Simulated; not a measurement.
# RuNaN2, B3LYP5: a self-consistent calculation at fixed positions

Program: an electronic-structure code (development build), plane waves with its own PAW datasets. The cell is a known structure type with other elements put in, at an estimated volume. It was generated, and needn't be a real material.

## Input

Lengths are in Å, energies in eV and positions fractional. Keys for the starting density, mixing and convergence are left out.

```yaml
crystal:
  lattice:
    - [1.528094, 2.646736, 0.0]
    - [-1.528094, 2.646736, 0.0]
    - [0.0, -1.764487, 5.566458]
  atoms:
    - { symbol: Ru, position: [0.5, 0.5, 0.5], spin: 2.0 }
    - { symbol: Na, position: [0.0, 0.0, 0.0] }
    - { symbol: "N", position: [0.235, 0.235, 0.705] }
    - { symbol: "N", position: [0.765, 0.765, 0.295] }
kpoints:
  mp_grid: { grid: [7, 7, 3], shift: [0, 0, 0] }
magnetization:
  spin_polarized: true
scf:
  occupations: { method: fermi_dirac }
hamiltonian:
  pseudopotentials: { kind: paw }
  xc: b3lyp5
basis:
  ecutwfc: 420
```

## Result

- Free energy: -8141.9592 eV per cell, -2035.4898 eV per atom (its zero depends on the PAW datasets)
- Energy extrapolated to zero smearing: -8141.9571 eV per cell
- Valence electrons: 35
- k-points at the start of the run: 44
- Spin: collinear
- Total spin moment of the cell: about 3.0 μB

Electrons near each atom are the smooth valence density's integral over a sphere (radii in Å: Ru 1.40, Na 1.40, N 1.02). The spheres may overlap, only waves up to 11 Å⁻¹ are summed, and the values aren't ionic charges. The spin moments are the program's own, from other spheres that don't overlap.

| Atom | Electrons | Spin moment, μB |
|---|---|---|
| Ru 1 | 15.34 | 1.58 |
| Na 2 | 8.54 | 0.01 |
| N 3 | 4.87 | 0.44 |
| N 4 | 4.87 | 0.44 |

Long-wave Fourier components of the smooth valence density, as its integral over the cell times exp(-iG·r), in electrons:

| h k l | d, Å | Re | Im |
|---|---|---|---|
| 0 0 1 | 5.566 | -7.91 | 0.00 |
| 0 0 2 | 2.783 | 9.79 | 0.00 |
| 0 1 0 | 2.614 | -1.42 | 0.00 |
| 1 1 -1 | 2.614 | -1.42 | 0.00 |
| 1 0 0 | 2.614 | -1.42 | 0.00 |
| 0 1 -1 | 2.523 | 8.39 | 0.00 |
| 1 1 0 | 2.523 | 8.39 | 0.00 |
| 1 0 -1 | 2.523 | 8.39 | 0.00 |
| 0 1 1 | 2.235 | 17.2 | 0.00 |
| 1 1 -2 | 2.235 | 17.2 | 0.00 |
| 1 0 1 | 2.235 | 17.2 | 0.00 |
| 1 1 1 | 2.074 | 1.31 | 0.00 |
| 0 1 -2 | 2.074 | 1.31 | 0.00 |
| 1 0 -2 | 2.074 | 1.31 | 0.00 |

This state isn't known to be the ground state.
